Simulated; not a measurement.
# SrPd3B, PBE: a self-consistent calculation at fixed positions

Program: an electronic-structure code (development build), plane waves with its own PAW datasets. The cell is a known structure type with other elements put in, then strained and with its atoms displaced. It was generated, and needn't be a real material.

## Input

Lengths are in Å, energies in eV and positions fractional. Keys for the starting density, mixing and convergence are left out.

```yaml
crystal:
  lattice:
    - [4.360828, 0.001551, 0.026974]
    - [0.001551, 4.197953, -0.007127]
    - [0.026974, -0.007127, 4.277931]
  atoms:
    - { symbol: Sr, position: [0.999342, 0.993486, 0.003249] }
    - { symbol: Pd, position: [0.991031, 0.496136, 0.507544] }
    - { symbol: Pd, position: [0.498186, 0.001818, 0.494067] }
    - { symbol: Pd, position: [0.497626, 0.492873, 0.004616] }
    - { symbol: B, position: [0.501007, 0.482312, 0.509512] }
kpoints:
  mp_grid: { grid: [4, 4, 4], shift: [0.5, 0.5, 0.5] }
magnetization:
  spin_polarized: false
scf:
  occupations: { method: fermi_dirac, width: 0.1166 }
  lower_state_search: "off"
hamiltonian:
  pseudopotentials: { kind: paw }
  xc: pbe
basis:
  ecutwfc: 420
```

## Result

- Free energy: -24620.8346 eV per cell, -4924.1669 eV per atom (its zero depends on the PAW datasets)
- Energy extrapolated to zero smearing: -24620.7852 eV per cell
- Valence electrons: 67
- k-points at the start of the run: 32
- Spin: not polarised

Electrons near each atom are the smooth valence density's integral over a sphere (radii in Å: Sr 1.40, Pd 1.40, B 1.15). The spheres may overlap, only waves up to 11 Å⁻¹ are summed, and the values aren't ionic charges.

| Atom | Electrons |
|---|---|
| Sr 1 | 8.24 |
| Pd 2 | 17.45 |
| Pd 3 | 17.52 |
| Pd 4 | 17.48 |
| B 5 | 3.18 |

Long-wave Fourier components of the smooth valence density, as its integral over the cell times exp(-iG·r), in electrons:

| h k l | d, Å | Re | Im |
|---|---|---|---|
| 1 0 0 | 4.361 | -9.93 | 0.48 |
| 0 0 1 | 4.278 | -9.84 | -0.28 |
| 0 1 0 | 4.198 | -9.78 | -1.12 |
| 1 0 1 | 3.073 | -5.75 | 0.46 |
| 1 0 -1 | 3.035 | -5.66 | -1.85 |
| 1 1 0 | 3.025 | -5.70 | 0.12 |
| 1 -1 0 | 3.023 | -5.71 | -1.35 |
| 0 1 -1 | 3.001 | -5.69 | 1.08 |
| 0 1 1 | 2.991 | -5.68 | -0.58 |
| 1 -1 1 | 2.482 | 31.8 | -0.15 |
| 1 1 1 | 2.477 | 31.8 | 1.02 |
| 1 1 -1 | 2.463 | 31.5 | 1.80 |
| 1 -1 -1 | 2.456 | 31.4 | 0.63 |
| 2 0 0 | 2.180 | 28.4 | 1.40 |

This state isn't known to be the ground state.
